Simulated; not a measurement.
# Si4N6Na2, PBE: a self-consistent calculation at fixed positions

Program: an electronic-structure code (development build), plane waves with its own PAW datasets. The cell is strained, with displaced atoms. It was generated, and needn't be a real material.

## Input

Lengths are in Å, energies in eV and positions fractional. Keys for the starting density, mixing and convergence are left out.

```yaml
crystal:
  lattice:
    - [4.746239, 2.778261, 0.014469]
    - [4.72641, -2.744138, 0.001682]
    - [-0.008321, -0.011337, -4.890492]
  atoms:
    - { symbol: Si, position: [0.024234, 0.316526, 0.994486] }
    - { symbol: Si, position: [0.98404, 0.671162, 0.502534] }
    - { symbol: Si, position: [0.669246, 0.975391, 0.001236] }
    - { symbol: Si, position: [0.313779, 0.00963, 0.496703] }
    - { symbol: "N", position: [0.079192, 0.36484, 0.622391] }
    - { symbol: "N", position: [0.929454, 0.61853, 0.124052] }
    - { symbol: "N", position: [0.620991, 0.93131, 0.627865] }
    - { symbol: "N", position: [0.373408, 0.078552, 0.131201] }
    - { symbol: "N", position: [0.187495, 0.814163, 0.528477] }
    - { symbol: "N", position: [0.814362, 0.192996, 0.027569] }
    - { symbol: Na, position: [0.338876, 0.669525, 0.030432] }
    - { symbol: Na, position: [0.664613, 0.348229, 0.519588] }
kpoints:
  mp_grid: { grid: [4, 4, 4], shift: [0.5, 0.5, 0.5] }
magnetization:
  spin_polarized: false
scf:
  occupations: { method: fermi_dirac }
  lower_state_search: "off"
hamiltonian:
  pseudopotentials: { kind: paw }
  xc: pbe
basis:
  ecutwfc: 420
```

## Result

- Free energy: -7829.4913 eV per cell, -652.4576 eV per atom (its zero depends on the PAW datasets)
- Energy extrapolated to zero smearing: -7829.4913 eV per cell
- Valence electrons: 64
- k-points at the start of the run: 32
- Spin: not polarised

Electrons near each atom are the smooth valence density's integral over a sphere (radii in Å: Si 1.40, N 1.02, Na 1.40). The spheres may overlap, only waves up to 11 Å⁻¹ are summed, and the values aren't ionic charges.

| Atom | Electrons |
|---|---|
| Si 1 | 6.00 |
| Si 2 | 5.63 |
| Si 3 | 5.64 |
| Si 4 | 6.05 |
| N 5 | 5.33 |
| N 6 | 5.29 |
| N 7 | 5.24 |
| N 8 | 5.35 |
| N 9 | 5.36 |
| N 10 | 5.23 |
| Na 11 | 8.45 |
| Na 12 | 8.44 |

Long-wave Fourier components of the smooth valence density, as the integral over the cell of the density times exp(-iG·r), in electrons:

| h k l | d, Å | Re | Im |
|---|---|---|---|
| 0 0 1 | 4.890 | -0.17 | -0.55 |
| 1 0 0 | 4.786 | -0.46 | -0.46 |
| 0 1 0 | 4.756 | -0.65 | -0.10 |
| 1 1 0 | 4.736 | 2.82 | -1.68 |
| 1 0 -1 | 3.430 | 2.11 | -4.07 |
| 0 1 1 | 3.413 | 2.27 | 4.40 |
| 1 0 1 | 3.411 | -2.15 | -3.65 |
| 1 1 -1 | 3.408 | -0.23 | 0.52 |
| 0 1 -1 | 3.406 | -1.69 | 3.68 |
| 1 1 1 | 3.397 | -0.28 | -0.12 |
| 1 -1 0 | 2.761 | -15.9 | -0.30 |
| 2 1 0 | 2.750 | -8.82 | 0.31 |
| 1 2 0 | 2.733 | -9.62 | 1.08 |
| 0 0 2 | 2.445 | 18.8 | -17.6 |

This state isn't known to be the ground state.
